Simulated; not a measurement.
# Lu3Sb10, PBE: a self-consistent calculation at fixed positions

Program: an electronic-structure code (development build), plane waves with its own PAW datasets. The cell is a slab in vacuum. It was generated, and needn't be a real material.

## Input

Lengths are in Å, energies in eV and positions fractional. Keys for the starting density, mixing and convergence are left out.

```yaml
crystal:
  lattice:
    - [25.094897, 0.0, 0.0]
    - [0.309523, -4.155957, 0.0]
    - [0.0, 0.0, 13.756573]
  atoms:
    - { symbol: Lu, position: [0.996404, 0.660281, 0.159391] }
    - { symbol: Sb, position: [0.076231, 0.097316, 0.085567] }
    - { symbol: Sb, position: [0.898464, 0.212553, 0.250199] }
    - { symbol: Lu, position: [0.15093, 0.58685, 0.01429] }
    - { symbol: Lu, position: [0.850586, 0.221059, 0.071508] }
    - { symbol: Sb, position: [0.224677, 0.546509, 0.186354] }
    - { symbol: Sb, position: [0.754192, 0.772844, 0.148554] }
    - { symbol: Sb, position: [0.29452, 0.99329, 0.116452] }
    - { symbol: Sb, position: [0.685777, 0.308259, 0.23113] }
    - { symbol: Sb, position: [0.392279, 0.448375, 0.02311] }
    - { symbol: Sb, position: [0.603685, 0.37032, 0.046938] }
    - { symbol: Sb, position: [0.440241, 0.436208, 0.20506] }
    - { symbol: Sb, position: [0.541932, 0.922774, 0.128799] }
kpoints:
  mp_grid: { grid: [1, 4, 1], shift: [0.0, 0.0, 0.0] }
magnetization:
  spin_polarized: false
scf:
  occupations: { method: fermi_dirac, width: 0.0857 }
  lower_state_search: "off"
hamiltonian:
  pseudopotentials: { kind: paw }
  xc: pbe
basis:
  ecutwfc: 420
```

## Result

- Free energy: -109035.9510 eV per cell, -8387.3808 eV per atom (its zero depends on the PAW datasets)
- Energy extrapolated to zero smearing: -109035.8183 eV per cell
- Valence electrons: 225
- k-points at the start of the run: 3
- Spin: not polarised

Electrons near each atom are the smooth valence density's integral over a sphere (radii in Å: Lu 1.40, Sb 1.40). The spheres may overlap, only waves up to 11 Å⁻¹ are summed, and the values aren't ionic charges.

| Atom | Electrons |
|---|---|
| Lu 1 | 22.61 |
| Sb 2 | 13.23 |
| Sb 3 | 13.04 |
| Lu 4 | 22.74 |
| Lu 5 | 22.73 |
| Sb 6 | 13.05 |
| Sb 7 | 13.02 |
| Sb 8 | 12.95 |
| Sb 9 | 12.90 |
| Sb 10 | 12.90 |
| Sb 11 | 12.99 |
| Sb 12 | 12.89 |
| Sb 13 | 13.00 |

Long-wave Fourier components of the smooth valence density, as its integral over the cell times exp(-iG·r), in electrons:

| h k l | d, Å | Re | Im |
|---|---|---|---|
| 1 0 0 | 25.026 | 20.2 | 0.13 |
| 0 0 1 | 13.757 | 141 | -136 |
| 2 0 0 | 12.513 | 1.29 | -0.43 |
| 1 0 1 | 12.055 | 26.5 | -24.9 |
| 1 0 -1 | 12.055 | -0.55 | -0.27 |
| 2 0 1 | 9.256 | 9.91 | -13.2 |
| 2 0 -1 | 9.256 | -9.83 | -6.70 |
| 3 0 0 | 8.342 | -12.5 | 2.16 |
| 3 0 1 | 7.133 | -10.3 | -11.3 |
| 3 0 -1 | 7.133 | -27.3 | 1.54 |
| 0 0 2 | 6.878 | 7.33 | -125 |
| 1 0 2 | 6.632 | 4.65 | -35.8 |
| 1 0 -2 | 6.632 | -0.12 | -10.2 |
| 4 0 0 | 6.256 | -16.2 | 5.71 |

This state isn't known to be the ground state.
